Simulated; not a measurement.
# B2CaAl2, PBE: a self-consistent calculation at fixed positions

Program: an electronic-structure code (development build), plane waves with its own PAW datasets. The cell is a known structure type with other elements put in, at an estimated volume. It was generated, and needn't be a real material.

## Input

Lengths are in Å, energies in eV and positions fractional. Keys for the starting density, mixing and convergence are left out.

```yaml
crystal:
  lattice:
    - [0.0, 3.895015, 0.0]
    - [3.895015, 0.0, 0.0]
    - [1.947508, 1.947508, -5.014445]
  atoms:
    - { symbol: B, position: [0.38767, 0.38767, 0.22466] }
    - { symbol: B, position: [0.61233, 0.61233, 0.77534] }
    - { symbol: Ca, position: [0.0, 0.0, 0.0] }
    - { symbol: Al, position: [0.75, 0.25, 0.5] }
    - { symbol: Al, position: [0.25, 0.75, 0.5] }
kpoints:
  mp_grid: { grid: [5, 5, 4], shift: [0.0, 0.0, 0.5] }
magnetization:
  spin_polarized: false
scf:
  occupations: { method: cold, width: 0.0268 }
  lower_state_search: "off"
hamiltonian:
  pseudopotentials: { kind: paw }
  xc: pbe
basis:
  ecutwfc: 420
```

## Result

- Free energy: -3203.7138 eV per cell, -640.7428 eV per atom (its zero depends on the PAW datasets)
- Energy extrapolated to zero smearing: -3203.7137 eV per cell
- Valence electrons: 22
- k-points at the start of the run: 30
- Spin: not polarised

Electrons near each atom are the smooth valence density's integral over a sphere (radii in Å: B 1.15, Ca 1.40, Al 1.40). The spheres may overlap, only waves up to 11 Å⁻¹ are summed, and the values aren't ionic charges.

| Atom | Electrons |
|---|---|
| B 1 | 2.55 |
| B 2 | 2.55 |
| Ca 3 | 8.52 |
| Al 4 | 2.28 |
| Al 5 | 2.28 |

Long-wave Fourier components of the smooth valence density, as its integral over the cell times exp(-iG·r), in electrons:

| h k l | d, Å | Re | Im |
|---|---|---|---|
| 0 0 1 | 5.014 | 5.15 | 0.00 |
| 0 1 1 | 3.631 | 3.74 | 0.00 |
| 1 0 1 | 3.631 | 3.74 | 0.00 |
| 0 1 0 | 3.631 | 3.73 | 0.00 |
| 1 0 0 | 3.631 | 3.73 | 0.00 |
| 1 1 1 | 2.754 | 6.85 | 0.00 |
| 1 -1 0 | 2.754 | 6.85 | 0.00 |
| 0 1 2 | 2.537 | 5.96 | 0.00 |
| 0 1 -1 | 2.537 | 5.96 | 0.00 |
| 1 0 2 | 2.537 | 5.96 | 0.00 |
| 1 0 -1 | 2.537 | 5.96 | 0.00 |
| 0 0 2 | 2.507 | 3.11 | 0.00 |
| 1 -1 1 | 2.414 | 4.95 | 0.00 |
| 1 -1 -1 | 2.414 | 4.95 | 0.00 |

This state isn't known to be the ground state.
